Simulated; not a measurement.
# Cs2PtCl6, r2SCAN: a self-consistent calculation at fixed positions

Program: an electronic-structure code (development build), plane waves with its own PAW datasets. The cell is a slab in vacuum. It was generated, and needn't be a real material.

## Input

Lengths are in Å, energies in eV and positions fractional. Keys for the starting density, mixing and convergence are left out.

```yaml
crystal:
  lattice:
    - [10.594713, 0.0, 0.0]
    - [-0.142995, -7.185477, 0.0]
    - [0.0, 0.0, 12.51956]
  atoms:
    - { symbol: Cs, position: [0.3723, 0.624608, 0.065796] }
    - { symbol: Cs, position: [0.869252, 0.618909, 0.067496] }
    - { symbol: Pt, position: [0.117037, 0.123206, 0.068946] }
    - { symbol: Cl, position: [0.117792, 0.371287, 0.203483] }
    - { symbol: Cl, position: [0.613108, 0.872915, 0.217567] }
    - { symbol: Cl, position: [0.615488, 0.397766, 0.220445] }
    - { symbol: Cl, position: [0.120036, 0.893052, 0.202004] }
    - { symbol: Cl, position: [0.359685, 0.127981, 0.069479] }
    - { symbol: Cl, position: [0.885369, 0.131788, 0.070821] }
kpoints:
  mp_grid: { grid: [2, 3, 1], shift: [0.0, 0.0, 0.0] }
magnetization:
  spin_polarized: false
scf:
  occupations: { method: fermi_dirac, width: 0.021 }
  lower_state_search: "off"
hamiltonian:
  pseudopotentials: { kind: paw }
  xc: r2scan
basis:
  ecutwfc: 500
```

## Result

- Free energy: -30416.6404 eV per cell, -3379.6267 eV per atom (its zero depends on the PAW datasets)
- Energy extrapolated to zero smearing: -30416.6260 eV per cell
- Valence electrons: 78
- k-points at the start of the run: 4
- Spin: not polarised

Electrons near each atom are the smooth valence density's integral over a sphere (radii in Å: Cs 1.40, Pt 1.40, Cl 1.28). The spheres may overlap, only waves up to 11 Å⁻¹ are summed, and the values aren't ionic charges.

| Atom | Electrons |
|---|---|
| Cs 1 | 6.67 |
| Cs 2 | 6.67 |
| Pt 3 | 16.65 |
| Cl 4 | 6.11 |
| Cl 5 | 5.99 |
| Cl 6 | 6.00 |
| Cl 7 | 6.14 |
| Cl 8 | 6.10 |
| Cl 9 | 6.13 |

Long-wave Fourier components of the smooth valence density, as the integral over the cell of the density times exp(-iG·r), in electrons:

| h k l | d, Å | Re | Im |
|---|---|---|---|
| 0 0 1 | 12.520 | 49.4 | -46.4 |
| 1 0 0 | 10.593 | 12.8 | -12.2 |
| 1 0 1 | 8.086 | 7.75 | -16.5 |
| 1 0 -1 | 8.086 | 17.3 | -6.72 |
| 0 1 0 | 7.186 | 10.1 | -10.8 |
| 0 0 2 | 6.260 | 5.49 | -42.7 |
| 0 1 1 | 6.232 | 4.64 | -13.7 |
| 0 1 -1 | 6.232 | 13.7 | -5.32 |
| 1 -1 0 | 6.002 | 17.8 | 0.81 |
| 1 1 0 | 5.892 | 0.91 | -18.8 |
| 1 -1 1 | 5.412 | 15.0 | -7.48 |
| 1 -1 -1 | 5.412 | 14.1 | 8.74 |
| 1 0 2 | 5.389 | -1.00 | -18.1 |
| 1 0 -2 | 5.389 | 18.1 | 2.89 |

This state isn't known to be the ground state.
